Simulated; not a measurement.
# Cd2Li4Ge2S8, PBE: a self-consistent calculation at fixed positions

Program: an electronic-structure code (development build), plane waves with its own PAW datasets. The cell is a crystal's, with a point defect. It was generated, and needn't be a real material.

## Input

Lengths are in Å, energies in eV and positions fractional. Keys for the starting density, mixing and convergence are left out.

```yaml
crystal:
  lattice:
    - [7.91515, -0.073432, -0.201922]
    - [-0.065008, 6.962821, -0.039981]
    - [-0.166206, -0.037173, 6.421513]
  atoms:
    - { symbol: Cd, position: [0.993373, 0.856372, 0.363528] }
    - { symbol: Cd, position: [0.481756, 0.115019, 0.869032] }
    - { symbol: Li, position: [0.533567, 0.794034, 0.385412] }
    - { symbol: Ge, position: [0.992909, 0.121558, 0.898046] }
    - { symbol: Li, position: [0.73428, 0.66857, 0.863578] }
    - { symbol: Li, position: [0.757278, 0.324398, 0.37771] }
    - { symbol: Li, position: [0.25794, 0.677822, 0.869928] }
    - { symbol: Ge, position: [0.249113, 0.331975, 0.396497] }
    - { symbol: S, position: [0.985832, 0.850298, 0.777402] }
    - { symbol: S, position: [0.488257, 0.163812, 0.284359] }
    - { symbol: S, position: [0.711406, 0.680702, 0.280158] }
    - { symbol: S, position: [0.767977, 0.324651, 0.773059] }
    - { symbol: S, position: [0.272138, 0.67484, 0.274719] }
    - { symbol: S, position: [0.267911, 0.350205, 0.790817] }
    - { symbol: S, position: [0.527538, 0.8258, 0.709097] }
    - { symbol: S, position: [0.994519, 0.175447, 0.227211] }
kpoints:
  mp_grid: { grid: [3, 3, 3], shift: [0.0, 0.5, 0.5] }
magnetization:
  spin_polarized: false
scf:
  occupations: { method: fermi_dirac }
  lower_state_search: "off"
hamiltonian:
  pseudopotentials: { kind: paw }
  xc: pbe
basis:
  ecutwfc: 420
```

## Result

- Free energy: -33141.7468 eV per cell, -2071.3592 eV per atom (its zero depends on the PAW datasets)
- Energy extrapolated to zero smearing: -33141.6676 eV per cell
- Valence electrons: 128
- k-points at the start of the run: 14
- Spin: not polarised

Electrons near each atom are the smooth valence density's integral over a sphere (radii in Å: Cd 1.40, Li 1.40, Ge 1.40, S 1.32). The spheres may overlap, only waves up to 11 Å⁻¹ are summed, and the values aren't ionic charges.

| Atom | Electrons |
|---|---|
| Cd 1 | 18.75 |
| Cd 2 | 18.85 |
| Li 3 | 4.12 |
| Ge 4 | 13.28 |
| Li 5 | 2.93 |
| Li 6 | 2.74 |
| Li 7 | 2.73 |
| Ge 8 | 12.67 |
| S 9 | 5.51 |
| S 10 | 5.22 |
| S 11 | 5.37 |
| S 12 | 5.23 |
| S 13 | 5.20 |
| S 14 | 5.24 |
| S 15 | 5.44 |
| S 16 | 5.51 |

Long-wave Fourier components of the smooth valence density, as the integral over the cell of the density times exp(-iG·r), in electrons:

| h k l | d, Å | Re | Im |
|---|---|---|---|
| 1 0 0 | 7.906 | 7.94 | -9.21 |
| 0 1 0 | 6.962 | 25.5 | -12.2 |
| 0 0 1 | 6.415 | -0.37 | -0.36 |
| 1 -1 0 | 5.275 | 17.9 | -6.13 |
| 1 1 0 | 5.176 | -4.12 | 16.9 |
| 1 0 -1 | 5.112 | -2.75 | 20.5 |
| 1 0 1 | 4.860 | -12.9 | -9.92 |
| 0 1 -1 | 4.747 | -2.93 | -23.4 |
| 0 1 1 | 4.689 | 25.2 | -6.47 |
| 1 -1 -1 | 4.125 | -11.3 | 15.8 |
| 1 1 -1 | 4.115 | -6.51 | -3.17 |
| 1 -1 1 | 4.025 | -13.5 | -13.9 |
| 2 0 0 | 3.953 | 26.7 | 5.90 |
| 1 1 1 | 3.946 | 7.40 | -15.6 |

This state isn't known to be the ground state.
